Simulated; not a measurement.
# SnO3Ca, r2SCAN: a self-consistent calculation at fixed positions

Program: an electronic-structure code (development build), plane waves with its own PAW datasets. The cell matches entry 1541988 of the Crystallography Open Database, at 1.043 times its volume per atom.

## Input

Lengths are in Å, energies in eV and positions fractional. Keys for the starting density, mixing and convergence are left out.

```yaml
crystal:
  lattice:
    - [3.853863, 0.0, 0.0]
    - [0.0, 3.853863, 0.0]
    - [0.0, 0.0, 3.853863]
  atoms:
    - { symbol: Sn, position: [0.0, 0.0, 0.0] }
    - { symbol: O, position: [0.0, 0.5, 0.5] }
    - { symbol: O, position: [0.5, 0.0, 0.5] }
    - { symbol: O, position: [0.5, 0.5, 0.0] }
    - { symbol: Ca, position: [0.5, 0.5, 0.5] }
kpoints:
  mp_grid: { grid: [5, 5, 5], shift: [0.5, 0.5, 0.5] }
magnetization:
  spin_polarized: false
scf:
  occupations: { method: methfessel_paxton, width: 0.1549 }
  lower_state_search: "off"
hamiltonian:
  pseudopotentials: { kind: paw }
  xc: r2scan
basis:
  ecutwfc: 500
```

## Result

- Free energy: -9559.6963 eV per cell, -1911.9393 eV per atom (its zero depends on the PAW datasets)
- Energy extrapolated to zero smearing: -9559.6846 eV per cell
- Valence electrons: 42
- k-points at the start of the run: 10
- Spin: not polarised

Electrons near each atom are the smooth valence density's integral over a sphere (radii in Å: Sn 1.40, O 0.95, Ca 1.40). The spheres may overlap, only waves up to 11 Å⁻¹ are summed, and the values aren't ionic charges.

| Atom | Electrons |
|---|---|
| Sn 1 | 11.79 |
| O 2 | 5.67 |
| O 3 | 5.67 |
| O 4 | 5.67 |
| Ca 5 | 10.58 |

Long-wave Fourier components of the smooth valence density, as the integral over the cell of the density times exp(-iG·r), in electrons:

| h k l | d, Å | Re | Im |
|---|---|---|---|
| 0 0 1 | 3.854 | -2.41 | 0.00 |
| 0 1 0 | 3.854 | -2.41 | 0.00 |
| 1 0 0 | 3.854 | -2.41 | 0.00 |
| 0 1 1 | 2.725 | 8.47 | 0.00 |
| 0 1 -1 | 2.725 | 8.47 | 0.00 |
| 1 0 1 | 2.725 | 8.47 | 0.00 |
| 1 0 -1 | 2.725 | 8.47 | 0.00 |
| 1 1 0 | 2.725 | 8.47 | 0.00 |
| 1 -1 0 | 2.725 | 8.47 | 0.00 |
| 1 1 1 | 2.225 | 12.2 | 0.00 |
| 1 1 -1 | 2.225 | 12.2 | 0.00 |
| 1 -1 1 | 2.225 | 12.2 | 0.00 |
| 1 -1 -1 | 2.225 | 12.2 | 0.00 |
| 0 0 2 | 1.927 | 17.1 | 0.00 |

This state isn't known to be the ground state.
